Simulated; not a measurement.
# Ir4Sm2, r2SCAN: a self-consistent calculation at fixed positions

Program: an electronic-structure code (development build), plane waves with its own PAW datasets. The cell is a known structure type with other elements put in, at an estimated volume. It was generated, and needn't be a real material.

## Input

Lengths are in Å, energies in eV and positions fractional. Keys for the starting density, mixing and convergence are left out.

```yaml
crystal:
  lattice:
    - [0.0, 3.811772, 3.811772]
    - [3.811772, 0.0, 3.811772]
    - [3.811772, 3.811772, 0.0]
  atoms:
    - { symbol: Ir, position: [0.625, 0.625, 0.625] }
    - { symbol: Ir, position: [0.125, 0.625, 0.625] }
    - { symbol: Ir, position: [0.625, 0.625, 0.125] }
    - { symbol: Ir, position: [0.625, 0.125, 0.625] }
    - { symbol: Sm, position: [0.0, 0.0, 0.0] }
    - { symbol: Sm, position: [0.25, 0.25, 0.25] }
kpoints:
  mp_grid: { grid: [4, 4, 4], shift: [0.0, 0.0, 0.0] }
magnetization:
  spin_polarized: false
scf:
  occupations: { method: gaussian, width: 0.0813 }
  lower_state_search: standard
hamiltonian:
  pseudopotentials: { kind: paw }
  xc: r2scan
basis:
  ecutwfc: 500
```

## Result

- Free energy: -64305.5629 eV per cell, -10717.5938 eV per atom (its zero depends on the PAW datasets)
- Energy extrapolated to zero smearing: -64305.5374 eV per cell
- Valence electrons: 100
- k-points at the start of the run: 36 (the crystal's symmetry wasn't imposed)
- Spin: not polarised

Electrons near each atom are the smooth valence density's integral over a sphere (radii in Å: Ir 1.40, Sm 1.40). The spheres may overlap, only waves up to 11 Å⁻¹ are summed, and the values aren't ionic charges.

| Atom | Electrons |
|---|---|
| Ir 1 | 16.10 |
| Ir 2 | 16.10 |
| Ir 3 | 16.10 |
| Ir 4 | 16.11 |
| Sm 5 | 13.78 |
| Sm 6 | 13.78 |

Long-wave Fourier components of the smooth valence density, as its integral over the cell times exp(-iG·r), in electrons:

| h k l | d, Å | Re | Im |
|---|---|---|---|
| 0 0 1 | 4.402 | -6.97 | 6.97 |
| 0 1 0 | 4.402 | -6.97 | 6.97 |
| 1 0 0 | 4.402 | -6.97 | 6.97 |
| 1 1 1 | 4.402 | -6.97 | -6.97 |
| 0 1 -1 | 2.695 | 15.3 | 0.00 |
| 1 0 -1 | 2.695 | 15.3 | 0.00 |
| 1 1 2 | 2.695 | 15.3 | 0.00 |
| 1 -1 0 | 2.695 | 15.3 | 0.00 |
| 1 2 1 | 2.695 | 15.3 | 0.00 |
| 2 1 1 | 2.695 | 15.3 | 0.00 |
| 0 1 2 | 2.299 | 16.5 | 16.5 |
| 0 2 1 | 2.299 | 16.5 | 16.5 |
| 1 0 2 | 2.299 | 16.5 | 16.5 |
| 1 1 -1 | 2.299 | 16.5 | -16.5 |

This state isn't known to be the ground state.
